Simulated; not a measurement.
# O6Na4K2B2, r2SCAN: a self-consistent calculation at fixed positions

Program: an electronic-structure code (development build), plane waves with its own PAW datasets. The cell is strained, with displaced atoms. It was generated, and needn't be a real material.

## Input

Lengths are in Å, energies in eV and positions fractional. Keys for the starting density, mixing and convergence are left out.

```yaml
crystal:
  lattice:
    - [6.290348, -0.051993, 0.040247]
    - [-0.048231, 5.521991, 0.107032]
    - [0.037108, 0.106383, 5.619607]
  atoms:
    - { symbol: O, position: [0.263717, 0.758459, 0.059528] }
    - { symbol: O, position: [0.76793, 0.224066, 0.987827] }
    - { symbol: Na, position: [0.473518, 0.798026, 0.362691] }
    - { symbol: Na, position: [0.016294, 0.712301, 0.385114] }
    - { symbol: Na, position: [0.953152, 0.239328, 0.624675] }
    - { symbol: Na, position: [0.522989, 0.218494, 0.60417] }
    - { symbol: O, position: [0.235612, 0.957198, 0.653284] }
    - { symbol: O, position: [0.24305, 0.527312, 0.647358] }
    - { symbol: O, position: [0.761573, 0.023347, 0.338583] }
    - { symbol: O, position: [0.746346, 0.468925, 0.330834] }
    - { symbol: K, position: [0.761968, 0.773931, 0.919786] }
    - { symbol: K, position: [0.241462, 0.249734, 0.102932] }
    - { symbol: B, position: [0.223187, 0.75869, 0.76663] }
    - { symbol: B, position: [0.728831, 0.248384, 0.232184] }
kpoints:
  mp_grid: { grid: [3, 3, 3], shift: [0.5, 0.0, 0.0] }
magnetization:
  spin_polarized: false
scf:
  occupations: { method: fermi_dirac }
  lower_state_search: "off"
hamiltonian:
  pseudopotentials: { kind: paw }
  xc: r2scan
basis:
  ecutwfc: 500
```

## Result

- Free energy: -12775.6768 eV per cell, -912.5483 eV per atom (its zero depends on the PAW datasets)
- Energy extrapolated to zero smearing: -12775.6768 eV per cell
- Valence electrons: 96
- k-points at the start of the run: 14
- Spin: not polarised

Electrons near each atom are the smooth valence density's integral over a sphere (radii in Å: O 0.95, Na 1.40, K 1.40, B 1.15). The spheres may overlap, only waves up to 11 Å⁻¹ are summed, and the values aren't ionic charges.

| Atom | Electrons |
|---|---|
| O 1 | 5.66 |
| O 2 | 5.84 |
| Na 3 | 8.53 |
| Na 4 | 8.53 |
| Na 5 | 8.43 |
| Na 6 | 8.40 |
| O 7 | 6.00 |
| O 8 | 5.78 |
| O 9 | 5.89 |
| O 10 | 5.89 |
| K 11 | 7.87 |
| K 12 | 7.84 |
| B 13 | 4.85 |
| B 14 | 5.37 |

Long-wave Fourier components of the smooth valence density, as its integral over the cell times exp(-iG·r), in electrons:

| h k l | d, Å | Re | Im |
|---|---|---|---|
| 1 0 0 | 6.289 | 2.11 | 1.34 |
| 0 0 1 | 5.616 | -11.8 | -4.02 |
| 0 1 0 | 5.518 | 4.90 | 0.18 |
| 1 0 1 | 4.217 | 8.79 | 3.00 |
| 1 -1 0 | 4.184 | -14.8 | 1.85 |
| 1 0 -1 | 4.161 | -8.15 | -1.69 |
| 1 1 0 | 4.113 | 6.82 | 1.78 |
| 0 1 1 | 4.014 | 9.12 | 1.93 |
| 0 1 -1 | 3.863 | -8.56 | -0.61 |
| 1 -1 -1 | 3.388 | 8.49 | 1.24 |
| 1 1 1 | 3.379 | -3.61 | 0.57 |
| 1 -1 1 | 3.323 | 7.83 | 4.59 |
| 1 1 -1 | 3.260 | -0.44 | -3.83 |
| 2 0 0 | 3.145 | -15.9 | 3.20 |

This state isn't known to be the ground state.
